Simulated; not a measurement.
# MnBa2TeNi6, r2SCAN: a self-consistent calculation at fixed positions

Program: an electronic-structure code (development build), plane waves with its own PAW datasets. The cell is a known structure type with other elements put in, at an estimated volume. It was generated, and needn't be a real material.

## Input

Lengths are in Å, energies in eV and positions fractional. Keys for the starting density, mixing and convergence are left out.

```yaml
crystal:
  lattice:
    - [3.033183, 1.751206, 4.951539]
    - [-3.033183, 1.751206, 4.951539]
    - [0.0, -3.502422, 4.951539]
  atoms:
    - { symbol: Mn, position: [0.0, 0.0, 0.0] }
    - { symbol: Ba, position: [0.25004, 0.25004, 0.25004] }
    - { symbol: Ba, position: [0.74996, 0.74996, 0.74996] }
    - { symbol: Te, position: [0.5, 0.5, 0.5] }
    - { symbol: Ni, position: [0.7347, 0.7347, 0.2654] }
    - { symbol: Ni, position: [0.2654, 0.7347, 0.7347] }
    - { symbol: Ni, position: [0.7347, 0.2654, 0.7347] }
    - { symbol: Ni, position: [0.7346, 0.2653, 0.2653] }
    - { symbol: Ni, position: [0.2653, 0.2653, 0.7346] }
    - { symbol: Ni, position: [0.2653, 0.7346, 0.2653] }
kpoints:
  mp_grid: { grid: [4, 4, 4], shift: [0.0, 0.0, 0.0] }
magnetization:
  spin_polarized: false
scf:
  occupations: { method: tetrahedron }
  lower_state_search: "off"
hamiltonian:
  pseudopotentials: { kind: paw }
  xc: r2scan
basis:
  ecutwfc: 500
```

## Result

- Free energy: -57885.4445 eV per cell, -5788.5445 eV per atom (its zero depends on the PAW datasets)
- Valence electrons: 159
- k-points at the start of the run: 13
- Spin: not polarised

Electrons near each atom are the smooth valence density's integral over a sphere (radii in Å: Mn 1.40, Ba 1.40, Te 1.40, Ni 1.38). The spheres may overlap, only waves up to 11 Å⁻¹ are summed, and the values aren't ionic charges.

| Atom | Electrons |
|---|---|
| Mn 1 | 14.99 |
| Ba 2 | 7.57 |
| Ba 3 | 7.57 |
| Te 4 | 16.93 |
| Ni 5 | 18.31 |
| Ni 6 | 18.31 |
| Ni 7 | 18.31 |
| Ni 8 | 18.31 |
| Ni 9 | 18.31 |
| Ni 10 | 18.31 |

Long-wave Fourier components of the smooth valence density, as its integral over the cell times exp(-iG·r), in electrons:

| h k l | d, Å | Re | Im |
|---|---|---|---|
| 0 1 0 | 4.953 | -9.17 | 0.00 |
| 0 0 1 | 4.953 | -9.17 | 0.00 |
| 1 0 0 | 4.953 | -9.17 | 0.00 |
| 1 1 1 | 4.952 | -9.08 | 0.00 |
| 0 1 1 | 4.289 | 44.7 | 0.00 |
| 1 1 0 | 4.289 | 44.7 | 0.00 |
| 1 0 1 | 4.289 | 44.7 | 0.00 |
| 0 1 -1 | 3.033 | 0.44 | 0.00 |
| 1 0 -1 | 3.033 | 0.44 | 0.00 |
| 1 -1 0 | 3.033 | 0.44 | 0.00 |
| 1 2 1 | 3.033 | 0.42 | 0.00 |
| 1 1 2 | 3.033 | 0.42 | 0.00 |
| 2 1 1 | 3.033 | 0.42 | 0.00 |
| 1 1 -1 | 2.587 | 3.59 | 0.00 |

This state isn't known to be the ground state.
